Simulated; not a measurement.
# Si2Fe2La, PBE: a self-consistent calculation at fixed positions

Program: an electronic-structure code (development build), plane waves with its own PAW datasets. The cell is a known structure type with other elements put in, then strained and with its atoms displaced. It was generated, and needn't be a real material.

## Input

Lengths are in Å, energies in eV and positions fractional. Keys for the starting density, mixing and convergence are left out.

```yaml
crystal:
  lattice:
    - [-0.013812, 4.031884, 0.025627]
    - [4.020475, -0.013812, -0.000403]
    - [2.003868, 1.97489, -5.339395]
  atoms:
    - { symbol: Si, position: [0.341887, 0.379733, 0.262696] }
    - { symbol: Si, position: [0.612461, 0.609538, 0.752308] }
    - { symbol: Fe, position: [0.776814, 0.210518, 0.498981] }
    - { symbol: Fe, position: [0.284561, 0.698926, 0.470066] }
    - { symbol: La, position: [0.034344, 0.071347, 0.966227] }
kpoints:
  mp_grid: { grid: [5, 5, 4], shift: [0.5, 0.5, 0.0] }
magnetization:
  spin_polarized: false
scf:
  occupations: { method: fermi_dirac }
  lower_state_search: "off"
hamiltonian:
  pseudopotentials: { kind: paw }
  xc: pbe
basis:
  ecutwfc: 420
```

## Result

- Free energy: -16484.0777 eV per cell, -3296.8155 eV per atom (its zero depends on the PAW datasets)
- Energy extrapolated to zero smearing: -16483.9733 eV per cell
- Valence electrons: 51
- k-points at the start of the run: 51
- Spin: not polarised

Electrons near each atom are the smooth valence density's integral over a sphere (radii in Å: Si 1.40, Fe 1.40, La 1.40). The spheres may overlap, only waves up to 11 Å⁻¹ are summed, and the values aren't ionic charges.

| Atom | Electrons |
|---|---|
| Si 1 | 3.91 |
| Si 2 | 3.57 |
| Fe 3 | 15.84 |
| Fe 4 | 15.93 |
| La 5 | 8.30 |

Long-wave Fourier components of the smooth valence density, as its integral over the cell times exp(-iG·r), in electrons:

| h k l | d, Å | Re | Im |
|---|---|---|---|
| 0 0 1 | 5.352 | -21.0 | -1.13 |
| 1 0 0 | 3.789 | 2.51 | -1.46 |
| 0 1 1 | 3.764 | 6.23 | -0.08 |
| 0 1 0 | 3.764 | 1.42 | -2.82 |
| 1 0 1 | 3.757 | 1.25 | -0.12 |
| 1 -1 0 | 2.857 | -14.3 | 11.4 |
| 1 1 1 | 2.837 | -16.6 | -5.48 |
| 1 0 -1 | 2.689 | 6.46 | -1.78 |
| 0 0 2 | 2.676 | 21.8 | 5.56 |
| 0 1 2 | 2.669 | 0.26 | -2.37 |
| 0 1 -1 | 2.668 | 2.40 | -2.12 |
| 1 0 2 | 2.655 | 7.46 | 0.69 |
| 1 -1 -1 | 2.530 | 19.5 | -11.0 |
| 1 1 0 | 2.516 | 22.5 | 0.20 |

This state isn't known to be the ground state.
